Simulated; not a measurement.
# Yb2N2, r2SCAN: a self-consistent calculation at fixed positions

Program: an electronic-structure code (development build), plane waves with its own PAW datasets. The cell is a known structure type with other elements put in, at an estimated volume. It was generated, and needn't be a real material.

## Input

Lengths are in Å, energies in eV and positions fractional. Keys for the starting density, mixing and convergence are left out.

```yaml
crystal:
  lattice:
    - [0.0, 2.382581, 2.382581]
    - [2.382581, 0.0, 2.382581]
    - [4.765162, 4.765162, 0.0]
  atoms:
    - { symbol: Yb, position: [0.0, 0.0, 0.0], spin: 1.0 }
    - { symbol: Yb, position: [0.0, 0.0, 0.5], spin: 1.0 }
    - { symbol: "N", position: [0.5, 0.5, 0.25] }
    - { symbol: "N", position: [0.5, 0.5, 0.75] }
kpoints:
  mp_grid: { grid: [6, 6, 3], shift: [0.0, 0.0, 0.0] }
magnetization:
  spin_polarized: true
scf:
  occupations: { method: fermi_dirac }
hamiltonian:
  pseudopotentials: { kind: paw }
  xc: r2scan
basis:
  ecutwfc: 500
```

## Result

- Free energy: -28387.6213 eV per cell, -7096.9053 eV per atom (its zero depends on the PAW datasets)
- Energy extrapolated to zero smearing: -28387.5736 eV per cell
- Valence electrons: 58
- k-points at the start of the run: 56 (the crystal's symmetry wasn't imposed)
- Spin: collinear
- Total spin moment of the cell: about 1.8 μB

Electrons near each atom are the smooth valence density's integral over a sphere (radii in Å: Yb 1.40, N 1.02). The spheres may overlap, only waves up to 11 Å⁻¹ are summed, and the values aren't ionic charges. The spin moments are the program's own, from other spheres that don't overlap.

| Atom | Electrons | Spin moment, μB |
|---|---|---|
| Yb 1 | 22.19 | 0.81 |
| Yb 2 | 22.19 | 0.81 |
| N 3 | 4.91 | 0.08 |
| N 4 | 4.91 | 0.08 |

Long-wave Fourier components of the smooth valence density, as its integral over the cell times exp(-iG·r), in electrons:

| h k l | d, Å | Re | Im |
|---|---|---|---|
| 0 0 2 | 2.751 | 24.4 | 0.00 |
| 0 1 0 | 2.751 | 24.4 | 0.00 |
| 1 0 0 | 2.751 | 24.4 | 0.00 |
| 1 1 2 | 2.751 | 24.4 | 0.00 |
| 0 1 2 | 2.383 | 33.4 | 0.00 |
| 1 0 2 | 2.383 | 33.4 | 0.00 |
| 1 1 0 | 2.383 | 33.4 | 0.00 |
| 0 1 -2 | 1.685 | 21.7 | 0.00 |
| 1 0 -2 | 1.685 | 21.7 | 0.00 |
| 1 1 4 | 1.685 | 21.7 | 0.00 |
| 1 2 2 | 1.685 | 21.7 | 0.00 |
| 1 -1 0 | 1.685 | 21.7 | 0.00 |
| 2 1 2 | 1.685 | 21.7 | 0.00 |
| 2 0 1 | 1.453 | 0.04 | 0.00 |

This state isn't known to be the ground state.
